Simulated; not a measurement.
# Te2O2Cl, PBE0 with spin-orbit coupling: a self-consistent calculation at fixed positions

Program: an electronic-structure code (development build), plane waves with its own PAW datasets. The cell is a known structure type with other elements put in, then strained and with its atoms displaced. It was generated, and needn't be a real material.

## Input

Lengths are in Å, energies in eV and positions fractional. Keys for the starting density, mixing and convergence are left out.

```yaml
crystal:
  lattice:
    - [-0.002597, 4.080238, 0.065738]
    - [4.008202, -0.002597, 0.054502]
    - [1.912198, 1.929538, -6.589066]
  atoms:
    - { symbol: Te, position: [0.136886, 0.156513, 0.705418] }
    - { symbol: Te, position: [0.827797, 0.875503, 0.289851] }
    - { symbol: O, position: [0.755506, 0.269411, 0.497941] }
    - { symbol: O, position: [0.240627, 0.716412, 0.516447] }
    - { symbol: Cl, position: [0.470835, 0.491331, 0.970872] }
kpoints:
  mp_grid: { grid: [3, 3, 2], shift: [0, 0, 0] }
magnetization:
  noncollinear: true
  spin_orbit: true
scf:
  occupations: { method: fermi_dirac }
hamiltonian:
  pseudopotentials: { kind: paw_fr }
  xc: pbe0
basis:
  ecutwfc: 420
```

## Result

The hybrid ran on the mesh above. Its free energy and density were then corrected to a 5×5×3 mesh, by adding the change that a PBE run showed between the two meshes.

- Free energy: -16171.2161 eV per cell, -3234.2432 eV per atom (its zero depends on the PAW datasets)
- Valence electrons: 51
- k-points at the start of the run: 10
- Spin: spinor wavefunctions, with every site's spin moment under 0.01 μB

Electrons near each atom are the smooth valence density's integral over a sphere (radii in Å: Te 1.40, O 0.95, Cl 1.28). The spheres may overlap, only waves up to 11 Å⁻¹ are summed, and the values aren't ionic charges.

| Atom | Electrons |
|---|---|
| Te 1 | 13.61 |
| Te 2 | 13.63 |
| O 3 | 5.46 |
| O 4 | 5.47 |
| Cl 5 | 6.13 |

Long-wave Fourier components of the smooth valence density, as its integral over the cell times exp(-iG·r), in electrons:

| h k l | d, Å | Re | Im |
|---|---|---|---|
| 0 0 1 | 6.645 | -12.5 | 1.47 |
| 1 0 0 | 3.935 | 8.28 | 0.53 |
| 0 1 0 | 3.866 | 7.67 | -1.68 |
| 1 0 1 | 3.864 | 9.92 | 0.10 |
| 0 1 1 | 3.808 | 9.26 | -2.24 |
| 0 0 2 | 3.322 | -4.25 | 0.10 |
| 1 0 -1 | 3.050 | -22.1 | -1.69 |
| 0 1 -1 | 3.013 | -18.3 | 2.57 |
| 1 0 2 | 2.953 | -19.8 | -4.01 |
| 0 1 2 | 2.932 | -20.5 | -0.22 |
| 1 -1 0 | 2.861 | 12.0 | 4.40 |
| 1 1 1 | 2.856 | 12.2 | 1.69 |
| 1 1 0 | 2.665 | 6.12 | 1.11 |
| 1 -1 -1 | 2.631 | 5.26 | -1.14 |

This state isn't known to be the ground state.
